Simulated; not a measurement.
# Sr2S6Ti2, a composed functional: a self-consistent calculation at fixed positions

Program: an electronic-structure code (development build), plane waves with its own PAW datasets. The cell is a known structure type with other elements put in, at an estimated volume. It was generated, and needn't be a real material.

## Input

Lengths are in Å, energies in eV and positions fractional. Keys for the starting density, mixing and convergence are left out.

```yaml
crystal:
  lattice:
    - [6.58482, 0.0, 0.0]
    - [-3.29241, 5.702622, 0.0]
    - [0.0, 0.0, 5.629933]
  atoms:
    - { symbol: Sr, position: [0.6667, 0.3333, 0.25] }
    - { symbol: Sr, position: [0.3334, 0.6667, 0.75] }
    - { symbol: S, position: [0.1667, 0.8333, 0.25] }
    - { symbol: S, position: [0.3334, 0.1667, 0.75] }
    - { symbol: S, position: [0.1667, 0.3334, 0.25] }
    - { symbol: S, position: [0.8333, 0.1667, 0.75] }
    - { symbol: S, position: [0.6666, 0.8333, 0.25] }
    - { symbol: S, position: [0.8333, 0.6666, 0.75] }
    - { symbol: Ti, position: [0.0, 0.0, 0.5] }
    - { symbol: Ti, position: [0.0, 0.0, 0.0] }
kpoints:
  mp_grid: { grid: [3, 3, 3], shift: [0.0, 0.0, 0.5] }
magnetization:
  spin_polarized: false
scf:
  occupations: { method: fermi_dirac, width: 0.0851 }
  lower_state_search: "off"
hamiltonian:
  pseudopotentials: { kind: paw }
  xc: { exchange: slater, correlation: pbe }
basis:
  ecutwfc: 420
```

## Result

- Free energy: -16790.7628 eV per cell, -1679.0763 eV per atom (its zero depends on the PAW datasets)
- Energy extrapolated to zero smearing: -16790.7429 eV per cell
- Valence electrons: 80
- k-points at the start of the run: 8
- Spin: not polarised

Electrons near each atom are the smooth valence density's integral over a sphere (radii in Å: Sr 1.40, S 1.32, Ti 1.40). The spheres may overlap, only waves up to 11 Å⁻¹ are summed, and the values aren't ionic charges.

| Atom | Electrons |
|---|---|
| Sr 1 | 7.92 |
| Sr 2 | 7.92 |
| S 3 | 5.33 |
| S 4 | 5.33 |
| S 5 | 5.33 |
| S 6 | 5.33 |
| S 7 | 5.33 |
| S 8 | 5.33 |
| Ti 9 | 11.45 |
| Ti 10 | 11.45 |

Long-wave Fourier components of the smooth valence density, as its integral over the cell times exp(-iG·r), in electrons:

| h k l | d, Å | Re | Im |
|---|---|---|---|
| 0 1 0 | 5.703 | 17.5 | 0.00 |
| 1 0 0 | 5.703 | 17.5 | 0.00 |
| 1 -1 0 | 5.703 | 17.5 | 0.00 |
| 0 1 1 | 4.006 | -3.92 | 0.00 |
| 0 1 -1 | 4.006 | 3.92 | 0.00 |
| 1 0 1 | 4.006 | 3.92 | 0.00 |
| 1 0 -1 | 4.006 | -3.92 | 0.00 |
| 1 -1 1 | 4.006 | -3.92 | 0.00 |
| 1 -1 -1 | 4.006 | 3.92 | 0.00 |
| 1 1 0 | 3.292 | 19.5 | 0.00 |
| 1 -2 0 | 3.292 | 19.5 | 0.00 |
| 2 -1 0 | 3.292 | 19.5 | -0.01 |
| 0 2 0 | 2.851 | 2.52 | 0.00 |
| 2 0 0 | 2.851 | 2.53 | 0.00 |

This state isn't known to be the ground state.
